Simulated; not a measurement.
# LiAs, PBEsol: a self-consistent calculation at fixed positions

Program: an electronic-structure code (development build), plane waves with its own PAW datasets. The cell is a known structure type with other elements put in, at an estimated volume. It was generated, and needn't be a real material.

## Input

Lengths are in Å, energies in eV and positions fractional. Keys for the starting density, mixing and convergence are left out.

```yaml
crystal:
  lattice:
    - [0.0, 2.587775, 2.587775]
    - [2.587775, 0.0, 2.587775]
    - [2.587775, 2.587775, 0.0]
  atoms:
    - { symbol: Li, position: [0.0, 0.0, 0.0] }
    - { symbol: As, position: [0.5, 0.5, 0.5] }
kpoints:
  mp_grid: { grid: [6, 6, 6], shift: [0.0, 0.0, 0.0] }
magnetization:
  spin_polarized: false
scf:
  occupations: { method: fermi_dirac, width: 0.0141 }
  lower_state_search: "off"
hamiltonian:
  pseudopotentials: { kind: paw }
  xc: pbesol
basis:
  ecutwfc: 420
```

## Result

- Free energy: -5015.9277 eV per cell, -2507.9638 eV per atom (its zero depends on the PAW datasets)
- Energy extrapolated to zero smearing: -5015.9272 eV per cell
- Valence electrons: 18
- k-points at the start of the run: 16
- Spin: not polarised

Electrons near each atom are the smooth valence density's integral over a sphere (radii in Å: Li 1.40, As 1.40). The spheres may overlap, only waves up to 11 Å⁻¹ are summed, and the values aren't ionic charges.

| Atom | Electrons |
|---|---|
| Li 1 | 3.01 |
| As 2 | 13.76 |

Long-wave Fourier components of the smooth valence density, as its integral over the cell times exp(-iG·r), in electrons:

| h k l | d, Å | Re | Im |
|---|---|---|---|
| 0 0 1 | 2.988 | -8.11 | 0.00 |
| 0 1 0 | 2.988 | -8.11 | 0.00 |
| 1 0 0 | 2.988 | -8.11 | 0.00 |
| 1 1 1 | 2.988 | -8.11 | 0.00 |
| 0 1 1 | 2.588 | 10.6 | 0.00 |
| 1 0 1 | 2.588 | 10.6 | 0.00 |
| 1 1 0 | 2.588 | 10.6 | 0.00 |
| 0 1 -1 | 1.830 | 7.92 | 0.00 |
| 1 0 -1 | 1.830 | 7.92 | 0.00 |
| 1 1 2 | 1.830 | 7.92 | 0.00 |
| 1 2 1 | 1.830 | 7.92 | 0.00 |
| 1 -1 0 | 1.830 | 7.92 | 0.00 |
| 2 1 1 | 1.830 | 7.92 | 0.00 |
| 0 1 2 | 1.560 | -4.11 | 0.00 |

This state isn't known to be the ground state.
